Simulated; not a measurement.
# Cs2Zr2Cu2Se6, r2SCAN +U: a self-consistent calculation at fixed positions

Program: an electronic-structure code (development build), plane waves with its own PAW datasets. The cell matches entry 4320319 of the Crystallography Open Database, at 1.024 times its volume per atom.

## Input

Lengths are in Å, energies in eV and positions fractional. Keys for the starting density, mixing and convergence are left out.

```yaml
crystal:
  lattice:
    - [3.933578, 0.0, 0.0]
    - [1.966789, -7.982552, 0.0]
    - [0.0, 0.0, -10.295028]
  atoms:
    - { symbol: Cs, position: [0.74457, 0.51086, 0.75] }
    - { symbol: Cs, position: [0.25543, 0.48914, 0.25] }
    - { symbol: Zr, position: [0.0, 0.0, 0.0] }
    - { symbol: Zr, position: [0.0, 0.0, 0.5] }
    - { symbol: Cu, position: [0.46521, 0.06958, 0.75] }
    - { symbol: Cu, position: [0.53479, 0.93042, 0.25] }
    - { symbol: Se, position: [0.38538, 0.22924, 0.9511] }
    - { symbol: Se, position: [0.61462, 0.77076, 0.4511] }
    - { symbol: Se, position: [0.61462, 0.77076, 0.0489] }
    - { symbol: Se, position: [0.38538, 0.22924, 0.5489] }
    - { symbol: Se, position: [0.05833, 0.88334, 0.75] }
    - { symbol: Se, position: [0.94167, 0.11666, 0.25] }
kpoints:
  mp_grid: { grid: [5, 3, 2], shift: [0.5, 0.0, 0.5] }
magnetization:
  spin_polarized: false
scf:
  occupations: { method: fermi_dirac }
  lower_state_search: "off"
hamiltonian:
  pseudopotentials: { kind: paw }
  xc: r2scan
  hubbard:
    projectors: all-electron-ortho-atomic
    sites: [{ species: Cu, l: d, u: 4.5, j: 0.66 }]
basis:
  ecutwfc: 500
```

## Result

- Free energy: -65908.5340 eV per cell, -5492.3778 eV per atom (its zero depends on the PAW datasets)
- Energy extrapolated to zero smearing: -65908.5335 eV per cell
- Valence electrons: 176
- k-points at the start of the run: 8
- Spin: not polarised

Electrons near each atom are the smooth valence density's integral over a sphere (radii in Å: Cs 1.40, Zr 1.40, Cu 1.40, Se 1.40). The spheres may overlap, only waves up to 11 Å⁻¹ are summed, and the values aren't ionic charges.

| Atom | Electrons |
|---|---|
| Cs 1 | 6.71 |
| Cs 2 | 6.71 |
| Zr 3 | 9.82 |
| Zr 4 | 9.82 |
| Cu 5 | 18.66 |
| Cu 6 | 18.66 |
| Se 7 | 15.13 |
| Se 8 | 15.13 |
| Se 9 | 15.13 |
| Se 10 | 15.13 |
| Se 11 | 15.20 |
| Se 12 | 15.20 |

Eigenvalues of the Hubbard occupation matrices (for one spin):

- Cu 5 3d: 0.97 0.98 0.99 0.99 0.99
- Cu 6 3d: 0.97 0.98 0.99 0.99 0.99

Long-wave Fourier components of the smooth valence density, as its integral over the cell times exp(-iG·r), in electrons:

| h k l | d, Å | Re | Im |
|---|---|---|---|
| 0 1 0 | 7.983 | 69.4 | 0.00 |
| 0 1 1 | 6.308 | 12.1 | 0.00 |
| 0 1 -1 | 6.308 | -12.1 | 0.00 |
| 0 0 2 | 5.147 | -10.7 | 0.00 |
| 0 1 2 | 4.326 | -17.8 | 0.00 |
| 0 1 -2 | 4.326 | -17.8 | 0.00 |
| 0 2 0 | 3.991 | -1.64 | 0.00 |
| 1 0 0 | 3.819 | -31.2 | 0.00 |
| 1 1 0 | 3.819 | -31.2 | 0.00 |
| 0 2 1 | 3.721 | 4.74 | 0.00 |
| 0 2 -1 | 3.721 | -4.74 | 0.00 |
| 1 0 1 | 3.581 | 17.0 | 0.00 |
| 1 0 -1 | 3.581 | -17.0 | 0.00 |
| 1 1 1 | 3.581 | -17.0 | 0.00 |

This state isn't known to be the ground state.
